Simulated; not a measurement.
# Pb2Cl8, PBE: a self-consistent calculation at fixed positions

Program: an electronic-structure code (development build), plane waves with its own PAW datasets. The cell is disordered. It was generated, and needn't be a real material.

## Input

Lengths are in Å, energies in eV and positions fractional. Keys for the starting density, mixing and convergence are left out.

```yaml
crystal:
  lattice:
    - [6.752753, -0.261159, 0.319228]
    - [1.672523, 6.510525, 0.373852]
    - [1.136722, -1.064968, 6.878188]
  atoms:
    - { symbol: Pb, position: [0.190727, 0.033369, 0.257225] }
    - { symbol: Pb, position: [0.076964, 0.600519, 0.993883] }
    - { symbol: Cl, position: [0.604936, 0.601481, 0.554881] }
    - { symbol: Cl, position: [0.57481, 0.671922, 0.983121] }
    - { symbol: Cl, position: [0.516703, 0.235902, 0.885631] }
    - { symbol: Cl, position: [0.936989, 0.80797, 0.608112] }
    - { symbol: Cl, position: [0.287596, 0.480376, 0.371897] }
    - { symbol: Cl, position: [0.231521, 0.988205, 0.777735] }
    - { symbol: Cl, position: [0.751318, 0.318464, 0.184113] }
    - { symbol: Cl, position: [0.581275, 0.055579, 0.471629] }
kpoints:
  mp_grid: { grid: [3, 3, 3], shift: [0.5, 0.5, 0.5] }
magnetization:
  spin_polarized: false
scf:
  occupations: { method: fermi_dirac }
  lower_state_search: "off"
hamiltonian:
  pseudopotentials: { kind: paw }
  xc: pbe
basis:
  ecutwfc: 420
```

## Result

- Free energy: -32448.8783 eV per cell, -3244.8878 eV per atom (its zero depends on the PAW datasets)
- Energy extrapolated to zero smearing: -32448.6594 eV per cell
- Valence electrons: 84
- k-points at the start of the run: 14
- Spin: not polarised

Electrons near each atom are the smooth valence density's integral over a sphere (radii in Å: Pb 1.40, Cl 1.28). The spheres may overlap, only waves up to 11 Å⁻¹ are summed, and the values aren't ionic charges.

| Atom | Electrons |
|---|---|
| Pb 1 | 11.61 |
| Pb 2 | 11.60 |
| Cl 3 | 5.91 |
| Cl 4 | 6.03 |
| Cl 5 | 5.97 |
| Cl 6 | 5.98 |
| Cl 7 | 6.03 |
| Cl 8 | 6.01 |
| Cl 9 | 5.98 |
| Cl 10 | 5.97 |

Long-wave Fourier components of the smooth valence density, as its integral over the cell times exp(-iG·r), in electrons:

| h k l | d, Å | Re | Im |
|---|---|---|---|
| 0 0 1 | 6.855 | 4.68 | -5.79 |
| 0 1 0 | 6.543 | 0.16 | 5.12 |
| 1 0 0 | 6.434 | -2.19 | -9.65 |
| 1 0 1 | 5.342 | 0.23 | -7.69 |
| 1 1 0 | 5.227 | 1.67 | 1.15 |
| 0 1 -1 | 4.994 | -0.28 | 0.61 |
| 0 1 1 | 4.509 | -18.1 | 0.06 |
| 1 1 1 | 4.385 | -7.56 | -4.71 |
| 1 0 -1 | 4.232 | 10.8 | -0.52 |
| 1 -1 0 | 4.137 | -0.25 | -16.3 |
| 1 1 -1 | 3.961 | 6.23 | 3.66 |
| 1 -1 1 | 3.929 | -7.69 | -2.54 |
| 0 0 2 | 3.428 | 5.69 | 3.68 |
| 1 0 2 | 3.362 | 5.62 | 3.35 |

This state isn't known to be the ground state.
